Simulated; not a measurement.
# ZrRb2Cl6, r2SCAN: a self-consistent calculation at fixed positions

Program: an electronic-structure code (development build), plane waves with its own PAW datasets. The cell is a known structure type with other elements put in, at an estimated volume, with no exact symmetry. It was generated, and needn't be a real material.

## Input

Lengths are in Å, energies in eV and positions fractional. Keys for the starting density, mixing and convergence are left out.

```yaml
crystal:
  lattice:
    - [-0.00331195, 5.21271799, 5.19635625]
    - [5.17406775, 0.00949131, 5.18355299]
    - [5.17456889, 5.20041486, 0.00899118]
  atoms:
    - { symbol: Zr, position: [0.011358, 0.013339, 0.998336] }
    - { symbol: Rb, position: [0.270421, 0.244524, 0.243503] }
    - { symbol: Rb, position: [0.746991, 0.752325, 0.775696] }
    - { symbol: Cl, position: [0.746045, 0.242942, 0.248847] }
    - { symbol: Cl, position: [0.249066, 0.766102, 0.255618] }
    - { symbol: Cl, position: [0.268532, 0.720459, 0.813] }
    - { symbol: Cl, position: [0.781841, 0.216407, 0.758271] }
    - { symbol: Cl, position: [0.251712, 0.254137, 0.750717] }
    - { symbol: Cl, position: [0.770737, 0.762466, 0.224971] }
kpoints:
  mp_grid: { grid: [3, 3, 3], shift: [0.0, 0.5, 0.5] }
magnetization:
  spin_polarized: false
scf:
  occupations: { method: fermi_dirac }
  lower_state_search: "off"
hamiltonian:
  pseudopotentials: { kind: paw }
  xc: r2scan
basis:
  ecutwfc: 500
```

## Result

- Free energy: -17272.4538 eV per cell, -1919.1615 eV per atom (its zero depends on the PAW datasets)
- Energy extrapolated to zero smearing: -17272.4538 eV per cell
- Valence electrons: 72
- k-points at the start of the run: 14
- Spin: not polarised

Electrons near each atom are the smooth valence density's integral over a sphere (radii in Å: Zr 1.40, Rb 1.40, Cl 1.28). The spheres may overlap, only waves up to 11 Å⁻¹ are summed, and the values aren't ionic charges.

| Atom | Electrons |
|---|---|
| Zr 1 | 9.82 |
| Rb 2 | 7.43 |
| Rb 3 | 7.43 |
| Cl 4 | 6.24 |
| Cl 5 | 6.23 |
| Cl 6 | 6.25 |
| Cl 7 | 6.25 |
| Cl 8 | 6.23 |
| Cl 9 | 6.24 |

Long-wave Fourier components of the smooth valence density, as the integral over the cell of the density times exp(-iG·r), in electrons:

| h k l | d, Å | Re | Im |
|---|---|---|---|
| 1 0 0 | 6.001 | 9.48 | -0.76 |
| 1 1 1 | 5.996 | 10.5 | -1.50 |
| 0 0 1 | 5.982 | 14.3 | -0.45 |
| 0 1 0 | 5.981 | 11.1 | -0.68 |
| 1 0 1 | 5.202 | 6.52 | 0.03 |
| 1 1 0 | 5.185 | 6.98 | 0.90 |
| 0 1 1 | 5.176 | 7.08 | 1.29 |
| 2 1 1 | 3.680 | 7.86 | -1.94 |
| 1 -1 0 | 3.670 | 8.88 | 2.01 |
| 1 1 2 | 3.668 | 9.27 | 1.38 |
| 0 1 -1 | 3.665 | 7.85 | 2.94 |
| 1 0 -1 | 3.665 | 8.50 | -1.00 |
| 1 2 1 | 3.662 | 8.03 | -1.89 |
| 2 0 1 | 3.139 | 2.65 | 0.25 |

This state isn't known to be the ground state.
